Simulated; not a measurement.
# La4Sn2Zn10, a composed functional: a self-consistent calculation at fixed positions

Program: an electronic-structure code (development build), plane waves with its own PAW datasets. The cell is a known structure type with other elements put in, then strained and with its atoms displaced. It was generated, and needn't be a real material.

## Input

Lengths are in Å, energies in eV and positions fractional. Keys for the starting density, mixing and convergence are left out.

```yaml
crystal:
  lattice:
    - [4.487878, 0.053609, 0.089978]
    - [2.144938, -8.077519, 0.249158]
    - [-0.181846, 0.223434, -9.204]
  atoms:
    - { symbol: La, position: [0.788911, 0.409158, 0.745005] }
    - { symbol: La, position: [0.174744, 0.594027, 0.245021] }
    - { symbol: La, position: [0.000489, 0.993089, 0.998406] }
    - { symbol: La, position: [0.999638, 0.988179, 0.498739] }
    - { symbol: Sn, position: [0.441807, 0.11798, 0.749479] }
    - { symbol: Sn, position: [0.563831, 0.895743, 0.26054] }
    - { symbol: Zn, position: [0.195665, 0.640259, 0.880435] }
    - { symbol: Zn, position: [0.803131, 0.376234, 0.389462] }
    - { symbol: Zn, position: [0.81686, 0.378256, 0.107576] }
    - { symbol: Zn, position: [0.182748, 0.626195, 0.60616] }
    - { symbol: Zn, position: [0.329945, 0.315878, 0.986479] }
    - { symbol: Zn, position: [0.65361, 0.687477, 0.490556] }
    - { symbol: Zn, position: [0.652759, 0.680698, 0.010002] }
    - { symbol: Zn, position: [0.355189, 0.309407, 0.507391] }
    - { symbol: Zn, position: [0.616919, 0.788842, 0.754458] }
    - { symbol: Zn, position: [0.408409, 0.198163, 0.252913] }
kpoints:
  mp_grid: { grid: [4, 3, 2], shift: [0.0, 0.0, 0.5] }
magnetization:
  spin_polarized: false
scf:
  occupations: { method: fermi_dirac }
  lower_state_search: "off"
hamiltonian:
  pseudopotentials: { kind: paw }
  xc: { exchange: r2scan, correlation: pbe }
basis:
  ecutwfc: 500
```

## Result

- Free energy: -70390.6934 eV per cell, -4399.4183 eV per atom (its zero depends on the PAW datasets)
- Energy extrapolated to zero smearing: -70390.6033 eV per cell
- Valence electrons: 192
- k-points at the start of the run: 12
- Spin: not polarised

Electrons near each atom are the smooth valence density's integral over a sphere (radii in Å: La 1.40, Sn 1.40, Zn 1.40). The spheres may overlap, only waves up to 11 Å⁻¹ are summed, and the values aren't ionic charges.

| Atom | Electrons |
|---|---|
| La 1 | 8.27 |
| La 2 | 8.26 |
| La 3 | 8.14 |
| La 4 | 8.18 |
| Sn 5 | 12.45 |
| Sn 6 | 12.50 |
| Zn 7 | 11.43 |
| Zn 8 | 11.38 |
| Zn 9 | 11.42 |
| Zn 10 | 11.42 |
| Zn 11 | 11.39 |
| Zn 12 | 11.45 |
| Zn 13 | 11.43 |
| Zn 14 | 11.43 |
| Zn 15 | 11.32 |
| Zn 16 | 11.35 |

Long-wave Fourier components of the smooth valence density, as its integral over the cell times exp(-iG·r), in electrons:

| h k l | d, Å | Re | Im |
|---|---|---|---|
| 0 0 1 | 9.190 | -1.34 | 0.56 |
| 0 1 0 | 8.095 | -20.3 | 1.49 |
| 0 1 -1 | 6.231 | 13.0 | 1.27 |
| 0 1 1 | 5.929 | -14.5 | -1.06 |
| 0 0 2 | 4.595 | 5.36 | 2.74 |
| 1 0 0 | 4.350 | -25.5 | 1.93 |
| 1 1 0 | 4.293 | -25.6 | 1.82 |
| 0 1 -2 | 4.085 | -18.0 | -1.92 |
| 0 2 0 | 4.048 | -24.5 | -0.71 |
| 1 0 -1 | 3.972 | -8.21 | -0.76 |
| 1 1 -1 | 3.970 | 8.25 | -4.16 |
| 0 1 2 | 3.913 | -20.1 | 2.75 |
| 1 0 1 | 3.893 | 11.8 | -1.33 |
| 1 1 1 | 3.814 | -7.93 | -0.43 |

This state isn't known to be the ground state.
